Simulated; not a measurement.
# CdN2Br2, PBE: a self-consistent calculation at fixed positions

Program: an electronic-structure code (development build), plane waves with its own PAW datasets. The cell matches entry 9008056 of the Crystallography Open Database, at 1.049 times its volume per atom.

## Input

Lengths are in Å, energies in eV and positions fractional. Keys for the starting density, mixing and convergence are left out.

```yaml
crystal:
  lattice:
    - [4.344064, 4.344064, 0.0]
    - [4.344064, -4.344064, 0.0]
    - [0.0, 0.0, -4.196722]
  atoms:
    - { symbol: Cd, position: [0.0, 0.0, 0.0] }
    - { symbol: "N", position: [0.25, 0.75, 0.0] }
    - { symbol: "N", position: [0.75, 0.25, 0.0] }
    - { symbol: Br, position: [0.233, 0.233, 0.5] }
    - { symbol: Br, position: [0.767, 0.767, 0.5] }
kpoints:
  mp_grid: { grid: [3, 3, 4], shift: [0.0, 0.0, 0.0] }
magnetization:
  spin_polarized: false
scf:
  occupations: { method: cold, width: 0.0147 }
  lower_state_search: "off"
hamiltonian:
  pseudopotentials: { kind: paw }
  xc: pbe
basis:
  ecutwfc: 420
```

## Result

- Free energy: -14577.1418 eV per cell, -2915.4284 eV per atom (its zero depends on the PAW datasets)
- Energy extrapolated to zero smearing: -14577.1416 eV per cell
- Valence electrons: 44
- k-points at the start of the run: 12
- Spin: not polarised

Electrons near each atom are the smooth valence density's integral over a sphere (radii in Å: Cd 1.40, N 1.02, Br 1.40). The spheres may overlap, only waves up to 11 Å⁻¹ are summed, and the values aren't ionic charges.

| Atom | Electrons |
|---|---|
| Cd 1 | 18.70 |
| N 2 | 4.15 |
| N 3 | 4.15 |
| Br 4 | 5.84 |
| Br 5 | 5.84 |

Long-wave Fourier components of the smooth valence density, as its integral over the cell times exp(-iG·r), in electrons:

| h k l | d, Å | Re | Im |
|---|---|---|---|
| 0 1 0 | 6.143 | 18.9 | 0.00 |
| 1 0 0 | 6.143 | 18.9 | 0.00 |
| 1 1 0 | 4.344 | 15.3 | 0.00 |
| 1 -1 0 | 4.344 | 17.1 | 0.00 |
| 0 0 1 | 4.197 | 15.0 | 0.00 |
| 0 1 1 | 3.465 | 13.8 | 0.00 |
| 0 1 -1 | 3.465 | 13.8 | 0.00 |
| 1 0 1 | 3.465 | 13.8 | 0.00 |
| 1 0 -1 | 3.465 | 13.8 | 0.00 |
| 0 2 0 | 3.072 | 1.51 | 0.00 |
| 2 0 0 | 3.072 | 1.51 | 0.00 |
| 1 1 1 | 3.018 | 25.4 | 0.00 |
| 1 1 -1 | 3.018 | 25.4 | 0.00 |
| 1 -1 1 | 3.018 | 1.47 | 0.00 |

This state isn't known to be the ground state.
